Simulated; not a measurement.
# YCl2, PBE: a self-consistent calculation at fixed positions

Program: an electronic-structure code (development build), plane waves with its own PAW datasets. The system is an isolated atom, molecule or cluster in a periodic box.

## Input

Lengths are in Å, energies in eV and positions fractional. Keys for the starting density, mixing and convergence are left out.

```yaml
crystal:
  lattice:
    - [13.2812, 0.0, 0.0]
    - [0.0, 13.2812, 0.0]
    - [0.0, 0.0, 13.2812]
  atoms:
    - { symbol: "Y", position: [0.5, 0.5, 0.5], spin: 0.3333 }
    - { symbol: Cl, position: [0.68226937, 0.5, 0.626445825], spin: 0.3333 }
    - { symbol: Cl, position: [0.31773063, 0.5, 0.626445825], spin: 0.3333 }
kpoints:
  mp_grid: { grid: [1, 1, 1], shift: [0.0, 0.0, 0.0] }
magnetization:
  spin_polarized: true
scf:
  occupations: { method: gaussian, width: 0.0282 }
hamiltonian:
  pseudopotentials: { kind: paw }
  xc: pbe
basis:
  ecutwfc: 420
```

## Result

- Free energy: -6009.0064 eV per cell, -2003.0021 eV per atom (its zero depends on the PAW datasets)
- Energy extrapolated to zero smearing: -6009.0064 eV per cell
- Valence electrons: 25
- k-points at the start of the run: 1
- Spin: collinear
- Total spin moment of the cell: about 1.0 μB

Electrons near each atom are the smooth valence density's integral over a sphere (radii in Å: Y 1.40, Cl 1.28). The spheres may overlap, only waves up to 11 Å⁻¹ are summed, and the values aren't ionic charges. The spin moments are the program's own, from other spheres that don't overlap.

| Atom | Electrons | Spin moment, μB |
|---|---|---|
| Y 1 | 8.55 | 0.33 |
| Cl 2 | 6.09 | -0.01 |
| Cl 3 | 6.09 | -0.01 |

Long-wave Fourier components of the smooth valence density, as its integral over the cell times exp(-iG·r), in electrons:

| h k l | d, Å | Re | Im |
|---|---|---|---|
| 0 0 1 | 13.281 | -19.8 | 10.2 |
| 0 1 0 | 13.281 | -23.9 | 0.00 |
| 1 0 0 | 13.281 | -15.6 | 0.00 |
| 0 1 1 | 9.391 | 18.9 | -9.80 |
| 0 1 -1 | 9.391 | 18.9 | 9.80 |
| 1 0 1 | 9.391 | 13.3 | -4.12 |
| 1 0 -1 | 9.391 | 13.3 | 4.12 |
| 1 1 0 | 9.391 | 15.0 | 0.00 |
| 1 -1 0 | 9.391 | 15.0 | 0.00 |
| 1 1 1 | 7.668 | -12.8 | 3.97 |
| 1 1 -1 | 7.668 | -12.8 | -3.97 |
| 1 -1 1 | 7.668 | -12.8 | 3.97 |
| 1 -1 -1 | 7.668 | -12.8 | -3.97 |
| 0 0 2 | 6.641 | 8.52 | -12.8 |

This state isn't known to be the ground state.
